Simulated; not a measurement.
# Au4K2, a composed functional: a self-consistent calculation at fixed positions

Program: an electronic-structure code (development build), plane waves with its own PAW datasets. The cell is a known structure type with other elements put in, at an estimated volume, with no exact symmetry. It was generated, and needn't be a real material.

## Input

Lengths are in Å, energies in eV and positions fractional. Keys for the starting density, mixing and convergence are left out.

```yaml
crystal:
  lattice:
    - [0.02158776, 4.72304681, 0.00419821]
    - [3.70561531, -2.34101257, 4.00571519]
    - [3.74541036, 2.3748996, -4.02253112]
  atoms:
    - { symbol: Au, position: [0.267753, 0.303893, 0.075122] }
    - { symbol: Au, position: [0.364972, 0.852522, 0.690916] }
    - { symbol: Au, position: [0.676351, 0.067521, 0.243923] }
    - { symbol: Au, position: [0.638232, 0.728033, 0.962784] }
    - { symbol: K, position: [0.912142, 0.694406, 0.336111] }
    - { symbol: K, position: [0.012936, 0.311166, 0.696429] }
kpoints:
  mp_grid: { grid: [5, 4, 4], shift: [0.5, 0.5, 0.0] }
magnetization:
  spin_polarized: false
scf:
  occupations: { method: fermi_dirac, width: 0.0107 }
  lower_state_search: "off"
hamiltonian:
  pseudopotentials: { kind: paw }
  xc: { exchange: { pbe: 0.46, slater: 0.54 }, correlation: vwn5 }
basis:
  ecutwfc: 420
```

## Result

- Free energy: -55207.1590 eV per cell, -9201.1932 eV per atom (its zero depends on the PAW datasets)
- Energy extrapolated to zero smearing: -55207.1586 eV per cell
- Valence electrons: 94
- k-points at the start of the run: 40
- Spin: not polarised

Electrons near each atom are the smooth valence density's integral over a sphere (radii in Å: Au 1.40, K 1.40). The spheres may overlap, only waves up to 11 Å⁻¹ are summed, and the values aren't ionic charges.

| Atom | Electrons |
|---|---|
| Au 1 | 18.00 |
| Au 2 | 17.83 |
| Au 3 | 18.14 |
| Au 4 | 18.14 |
| K 5 | 7.95 |
| K 6 | 7.92 |

Long-wave Fourier components of the smooth valence density, as its integral over the cell times exp(-iG·r), in electrons:

| h k l | d, Å | Re | Im |
|---|---|---|---|
| 0 0 1 | 5.475 | 19.0 | -4.09 |
| 0 1 0 | 5.450 | 11.8 | 7.22 |
| 1 0 0 | 4.074 | -15.4 | 1.50 |
| 1 -1 1 | 4.068 | 26.1 | 2.83 |
| 0 1 -1 | 4.016 | 8.61 | -0.12 |
| 1 0 1 | 4.006 | 5.13 | -1.76 |
| 1 -1 0 | 3.973 | 0.04 | 20.9 |
| 0 1 1 | 3.725 | -21.7 | -7.16 |
| 1 -1 2 | 2.837 | 39.7 | 3.16 |
| 1 1 0 | 2.835 | -21.5 | -4.52 |
| 1 0 -1 | 2.830 | -22.5 | 2.67 |
| 1 -2 1 | 2.819 | 8.65 | 5.32 |
| 1 0 2 | 2.761 | -22.0 | 0.20 |
| 1 1 1 | 2.757 | 17.2 | 6.90 |

This state isn't known to be the ground state.
